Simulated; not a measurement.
# Ga12Fe4, PBE: a self-consistent calculation at fixed positions

Program: an electronic-structure code (development build), plane waves with its own PAW datasets. The cell is strained, with displaced atoms. It was generated, and needn't be a real material.

## Input

Lengths are in Å, energies in eV and positions fractional. Keys for the starting density, mixing and convergence are left out.

```yaml
crystal:
  lattice:
    - [6.507318, -0.12206, -0.085043]
    - [-0.12206, 6.350568, -0.011374]
    - [-0.089006, -0.011904, 6.396867]
  atoms:
    - { symbol: Ga, position: [0.138928, 0.124664, 0.211252] }
    - { symbol: Ga, position: [0.311564, 0.646826, 0.709897] }
    - { symbol: Ga, position: [0.840215, 0.87261, 0.197869] }
    - { symbol: Ga, position: [0.658321, 0.366586, 0.732202] }
    - { symbol: Ga, position: [0.639792, 0.362306, 0.2753] }
    - { symbol: Ga, position: [0.801246, 0.863818, 0.750332] }
    - { symbol: Ga, position: [0.327447, 0.630936, 0.297546] }
    - { symbol: Ga, position: [0.13115, 0.136623, 0.772269] }
    - { symbol: Ga, position: [0.522238, 0.000117, 0.017609] }
    - { symbol: Ga, position: [0.517245, 0.949682, 0.472389] }
    - { symbol: Ga, position: [0.98641, 0.4788, 0.498161] }
    - { symbol: Ga, position: [0.039005, 0.449886, 0.995199] }
    - { symbol: Fe, position: [0.878704, 0.156802, 0.988858] }
    - { symbol: Fe, position: [0.364078, 0.328665, 0.487823] }
    - { symbol: Fe, position: [0.205092, 0.787031, 0.007273] }
    - { symbol: Fe, position: [0.675123, 0.636525, 0.477302] }
kpoints:
  mp_grid: { grid: [3, 3, 3], shift: [0.5, 0.0, 0.5] }
magnetization:
  spin_polarized: false
scf:
  occupations: { method: gaussian, width: 0.0396 }
  lower_state_search: "off"
hamiltonian:
  pseudopotentials: { kind: paw }
  xc: pbe
basis:
  ecutwfc: 420
```

## Result

- Free energy: -63316.7839 eV per cell, -3957.2990 eV per atom (its zero depends on the PAW datasets)
- Energy extrapolated to zero smearing: -63316.7839 eV per cell
- Valence electrons: 220
- k-points at the start of the run: 14
- Spin: not polarised

Electrons near each atom are the smooth valence density's integral over a sphere (radii in Å: Ga 1.40, Fe 1.40). The spheres may overlap, only waves up to 11 Å⁻¹ are summed, and the values aren't ionic charges.

| Atom | Electrons |
|---|---|
| Ga 1 | 12.30 |
| Ga 2 | 12.19 |
| Ga 3 | 12.21 |
| Ga 4 | 12.07 |
| Ga 5 | 12.30 |
| Ga 6 | 12.11 |
| Ga 7 | 12.45 |
| Ga 8 | 12.18 |
| Ga 9 | 12.09 |
| Ga 10 | 12.14 |
| Ga 11 | 12.08 |
| Ga 12 | 12.43 |
| Fe 13 | 16.64 |
| Fe 14 | 16.02 |
| Fe 15 | 16.06 |
| Fe 16 | 16.36 |

Long-wave Fourier components of the smooth valence density, as its integral over the cell times exp(-iG·r), in electrons:

| h k l | d, Å | Re | Im |
|---|---|---|---|
| 1 0 0 | 6.502 | -0.11 | 0.10 |
| 0 0 1 | 6.395 | -1.01 | -4.95 |
| 0 1 0 | 6.347 | -3.73 | -0.87 |
| 1 -1 0 | 4.631 | 0.21 | 16.9 |
| 1 0 -1 | 4.622 | 39.6 | -11.6 |
| 0 1 -1 | 4.515 | 36.5 | -3.27 |
| 1 0 1 | 4.499 | 35.5 | -0.31 |
| 0 1 1 | 4.495 | 39.7 | -5.26 |
| 1 1 0 | 4.458 | 6.67 | -3.99 |
| 1 -1 -1 | 3.780 | -24.4 | 15.2 |
| 1 -1 1 | 3.722 | -31.6 | 10.4 |
| 1 1 -1 | 3.695 | 23.7 | -0.20 |
| 1 1 1 | 3.620 | 26.3 | 1.40 |
| 2 0 0 | 3.251 | -14.1 | -7.53 |

This state isn't known to be the ground state.
